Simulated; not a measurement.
# Mg2Ti4O8, PBE +U: a self-consistent calculation at fixed positions

Program: an electronic-structure code (development build), plane waves with its own PAW datasets. The cell is a known structure type with other elements put in, at an estimated volume. It was generated, and needn't be a real material.

## Input

Lengths are in Å, energies in eV and positions fractional. Keys for the starting density, mixing and convergence are left out.

```yaml
crystal:
  lattice:
    - [0.0, 4.26228958, 4.26228958]
    - [4.26228958, 0.0, 4.26228958]
    - [4.26228958, 4.26228958, 0.0]
  atoms:
    - { symbol: Mg, position: [0.125, 0.125, 0.125] }
    - { symbol: Mg, position: [0.875, 0.875, 0.875] }
    - { symbol: Ti, position: [0.5, 0.5, 0.5], spin: 1.0 }
    - { symbol: Ti, position: [0.0, 0.5, 0.5], spin: 1.0 }
    - { symbol: Ti, position: [0.5, 0.5, 0.0], spin: 1.0 }
    - { symbol: Ti, position: [0.5, 0.0, 0.5], spin: 1.0 }
    - { symbol: O, position: [0.2611, 0.2611, 0.2611] }
    - { symbol: O, position: [0.2833, 0.7389, 0.7389] }
    - { symbol: O, position: [0.2611, 0.2611, 0.7167] }
    - { symbol: O, position: [0.7389, 0.2833, 0.7389] }
    - { symbol: O, position: [0.7167, 0.2611, 0.2611] }
    - { symbol: O, position: [0.7389, 0.7389, 0.7389] }
    - { symbol: O, position: [0.2611, 0.7167, 0.2611] }
    - { symbol: O, position: [0.7389, 0.7389, 0.2833] }
kpoints:
  mp_grid: { grid: [4, 4, 4], shift: [0.0, 0.0, 0.0] }
magnetization:
  spin_polarized: true
scf:
  occupations: { method: gaussian, width: 0.0275 }
hamiltonian:
  pseudopotentials: { kind: paw }
  xc: pbe
  hubbard:
    projectors: all-electron-ortho-atomic
    sites: [{ species: Ti, l: d, u_eff: 5.69 }]
basis:
  ecutwfc: 420
```

## Result

- Free energy: -18390.3099 eV per cell, -1313.5936 eV per atom (its zero depends on the PAW datasets)
- Energy extrapolated to zero smearing: -18390.3099 eV per cell
- Valence electrons: 116
- k-points at the start of the run: 36 (the crystal's symmetry wasn't imposed)
- Spin: collinear
- Total spin moment of the cell: about 0.0 μB

Electrons near each atom are the smooth valence density's integral over a sphere (radii in Å: Mg 1.40, Ti 1.40, O 0.95). The spheres may overlap, only waves up to 11 Å⁻¹ are summed, and the values aren't ionic charges. The spin moments are the program's own, from other spheres that don't overlap.

| Atom | Electrons | Spin moment, μB |
|---|---|---|
| Mg 1 | 9.58 | 0.00 |
| Mg 2 | 9.58 | 0.00 |
| Ti 3 | 11.54 | 0.71 |
| Ti 4 | 11.54 | -0.71 |
| Ti 5 | 11.54 | 0.72 |
| Ti 6 | 11.54 | -0.72 |
| O 7 | 5.83 | 0.01 |
| O 8 | 5.83 | -0.01 |
| O 9 | 5.83 | -0.01 |
| O 10 | 5.83 | 0.01 |
| O 11 | 5.83 | -0.01 |
| O 12 | 5.83 | 0.01 |
| O 13 | 5.83 | 0.01 |
| O 14 | 5.83 | -0.01 |

Long-wave Fourier components of the smooth valence density, as its integral over the cell times exp(-iG·r), in electrons:

| h k l | d, Å | Re | Im |
|---|---|---|---|
| 0 0 1 | 4.922 | -11.7 | 0.00 |
| 0 1 0 | 4.922 | -11.7 | 0.00 |
| 1 0 0 | 4.922 | -11.7 | 0.00 |
| 1 1 1 | 4.922 | 11.7 | 0.00 |
| 0 1 -1 | 3.014 | 14.9 | 0.00 |
| 1 0 -1 | 3.014 | 14.8 | 0.00 |
| 1 1 2 | 3.014 | -14.8 | 0.00 |
| 1 2 1 | 3.014 | -14.8 | 0.00 |
| 1 -1 0 | 3.014 | 14.8 | 0.00 |
| 2 1 1 | 3.014 | -14.9 | 0.00 |
| 0 1 2 | 2.570 | -21.0 | 0.00 |
| 0 2 1 | 2.570 | -21.0 | 0.00 |
| 1 0 2 | 2.570 | -21.0 | 0.00 |
| 1 1 -1 | 2.570 | 21.0 | 0.00 |

This state isn't known to be the ground state.
